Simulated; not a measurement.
# Ti6N6I6, r2SCAN: a self-consistent calculation at fixed positions

Program: an electronic-structure code (development build), plane waves with its own PAW datasets. The cell is a slab in vacuum. It was generated, and needn't be a real material.

## Input

Lengths are in Å, energies in eV and positions fractional. Keys for the starting density, mixing and convergence are left out.

```yaml
crystal:
  lattice:
    - [8.753178, 0.0, 0.0]
    - [0.010256, -3.657581, 0.0]
    - [0.0, 0.0, 28.73335206]
  atoms:
    - { symbol: Ti, position: [0.092027, 0.478523, 0.32107771] }
    - { symbol: Ti, position: [0.096622, 0.432928, 0.46261164] }
    - { symbol: Ti, position: [0.093278, 0.525045, 0.61250303] }
    - { symbol: Ti, position: [0.922479, 0.048782, 0.38465729] }
    - { symbol: Ti, position: [0.927605, 0.993905, 0.5388525] }
    - { symbol: Ti, position: [0.929497, 0.951796, 0.68450405] }
    - { symbol: "N", position: [0.958228, 0.941192, 0.31382101] }
    - { symbol: "N", position: [0.939275, 0.987338, 0.47026287] }
    - { symbol: "N", position: [0.963114, 0.919364, 0.60263795] }
    - { symbol: "N", position: [0.056566, 0.546115, 0.38044615] }
    - { symbol: "N", position: [0.0769, 0.492313, 0.52310545] }
    - { symbol: "N", position: [0.053985, 0.44751, 0.69386795] }
    - { symbol: I, position: [0.326183, 0.01305, 0.30613205] }
    - { symbol: I, position: [0.334458, 0.991853, 0.46695729] }
    - { symbol: I, position: [0.328623, 0.009936, 0.61671826] }
    - { symbol: I, position: [0.673534, 0.437972, 0.39273095] }
    - { symbol: I, position: [0.658055, 0.514617, 0.53899112] }
    - { symbol: I, position: [0.699399, 0.533162, 0.68341805] }
kpoints:
  mp_grid: { grid: [2, 5, 1], shift: [0.5, 0.5, 0.0] }
magnetization:
  spin_polarized: false
scf:
  occupations: { method: fermi_dirac }
hamiltonian:
  pseudopotentials: { kind: paw }
  xc: r2scan
basis:
  ecutwfc: 500
```

## Result

- Free energy: -62517.2259 eV per cell, -3473.1792 eV per atom (its zero depends on the PAW datasets)
- Energy extrapolated to zero smearing: -62517.1843 eV per cell
- Valence electrons: 204
- k-points at the start of the run: 5
- Spin: not polarised

Electrons near each atom are the smooth valence density's integral over a sphere (radii in Å: Ti 1.40, N 1.02, I 1.40). The spheres may overlap, only waves up to 11 Å⁻¹ are summed, and the values aren't ionic charges.

| Atom | Electrons |
|---|---|
| Ti 1 | 11.45 |
| Ti 2 | 11.35 |
| Ti 3 | 10.99 |
| Ti 4 | 10.88 |
| Ti 5 | 11.18 |
| Ti 6 | 10.79 |
| N 7 | 4.67 |
| N 8 | 4.73 |
| N 9 | 4.95 |
| N 10 | 4.98 |
| N 11 | 4.86 |
| N 12 | 4.61 |
| I 13 | 15.16 |
| I 14 | 15.16 |
| I 15 | 15.14 |
| I 16 | 15.13 |
| I 17 | 15.08 |
| I 18 | 15.18 |

Long-wave Fourier components of the smooth valence density, as the integral over the cell of the density times exp(-iG·r), in electrons:

| h k l | d, Å | Re | Im |
|---|---|---|---|
| 0 0 1 | 28.733 | -143 | 0.49 |
| 0 0 2 | 14.367 | 24.0 | -1.63 |
| 0 0 3 | 9.578 | 42.5 | 1.87 |
| 1 0 0 | 8.753 | 40.6 | -4.37 |
| 1 0 1 | 8.373 | -45.7 | 3.82 |
| 1 0 -1 | 8.373 | -9.53 | 0.86 |
| 1 0 2 | 7.475 | 7.52 | 1.40 |
| 1 0 -2 | 7.475 | -4.34 | -0.34 |
| 0 0 4 | 7.183 | -20.9 | 0.05 |
| 1 0 3 | 6.461 | 33.8 | -3.02 |
| 1 0 -3 | 6.461 | -7.28 | 3.62 |
| 0 0 5 | 5.747 | -25.0 | -2.11 |
| 1 0 4 | 5.553 | -25.3 | -3.61 |
| 1 0 -4 | 5.553 | 10.8 | -3.77 |

This state isn't known to be the ground state.
